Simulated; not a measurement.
# Tb2Pd2K2S6, r2SCAN: a self-consistent calculation at fixed positions

Program: an electronic-structure code (development build), plane waves with its own PAW datasets. The cell is a known structure type with other elements put in, at an estimated volume. It was generated, and needn't be a real material.

## Input

Lengths are in Å, energies in eV and positions fractional. Keys for the starting density, mixing and convergence are left out.

```yaml
crystal:
  lattice:
    - [0.0, 4.398489, 0.0]
    - [7.3352, -2.199244, 0.0]
    - [2.083406, 0.0, -7.950525]
  atoms:
    - { symbol: Tb, position: [0.65042, 0.30084, 0.92179] }
    - { symbol: Tb, position: [0.34958, 0.69916, 0.07821] }
    - { symbol: Pd, position: [0.00683, 0.01366, 0.22095] }
    - { symbol: Pd, position: [0.99317, 0.98634, 0.77905] }
    - { symbol: K, position: [0.35682, 0.71364, 0.5643] }
    - { symbol: K, position: [0.64318, 0.28636, 0.4357] }
    - { symbol: S, position: [0.8305, 0.661, 0.8701] }
    - { symbol: S, position: [0.1695, 0.339, 0.1299] }
    - { symbol: S, position: [0.4943, 0.9886, 0.804] }
    - { symbol: S, position: [0.5057, 0.0114, 0.196] }
    - { symbol: S, position: [0.1525, 0.305, 0.7239] }
    - { symbol: S, position: [0.8475, 0.695, 0.2761] }
kpoints:
  mp_grid: { grid: [4, 3, 3], shift: [0.5, 0.0, 0.0] }
magnetization:
  spin_polarized: false
scf:
  occupations: { method: fermi_dirac }
  lower_state_search: standard
hamiltonian:
  pseudopotentials: { kind: paw }
  xc: r2scan
basis:
  ecutwfc: 500
```

## Result

- Free energy: -42410.4138 eV per cell, -3534.2011 eV per atom (its zero depends on the PAW datasets)
- Energy extrapolated to zero smearing: -42410.3930 eV per cell
- Valence electrons: 128
- k-points at the start of the run: 18
- Spin: not polarised

Electrons near each atom are the smooth valence density's integral over a sphere (radii in Å: Tb 1.40, Pd 1.40, K 1.40, S 1.32). The spheres may overlap, only waves up to 11 Å⁻¹ are summed, and the values aren't ionic charges.

| Atom | Electrons |
|---|---|
| Tb 1 | 16.87 |
| Tb 2 | 16.87 |
| Pd 3 | 17.76 |
| Pd 4 | 17.76 |
| K 5 | 7.86 |
| K 6 | 7.86 |
| S 7 | 5.53 |
| S 8 | 5.53 |
| S 9 | 5.78 |
| S 10 | 5.78 |
| S 11 | 5.51 |
| S 12 | 5.51 |

Long-wave Fourier components of the smooth valence density, as its integral over the cell times exp(-iG·r), in electrons:

| h k l | d, Å | Re | Im |
|---|---|---|---|
| 0 0 1 | 7.950 | 31.0 | 0.00 |
| 0 1 0 | 7.096 | 19.9 | 0.00 |
| 0 1 1 | 6.120 | 8.73 | 0.00 |
| 0 1 -1 | 4.731 | -7.82 | 0.00 |
| 1 0 0 | 4.201 | 4.23 | 0.00 |
| 1 -1 0 | 4.201 | 4.23 | 0.00 |
| 0 0 2 | 3.975 | -15.6 | 0.00 |
| 0 1 2 | 3.917 | -14.9 | 0.00 |
| 1 0 1 | 3.835 | -9.13 | 0.00 |
| 1 -1 -1 | 3.835 | -9.13 | 0.00 |
| 1 -1 1 | 3.604 | 3.29 | 0.00 |
| 1 0 -1 | 3.604 | 3.29 | 0.00 |
| 0 2 1 | 3.597 | -13.6 | 0.00 |
| 0 2 0 | 3.548 | -7.10 | 0.00 |

This state isn't known to be the ground state.
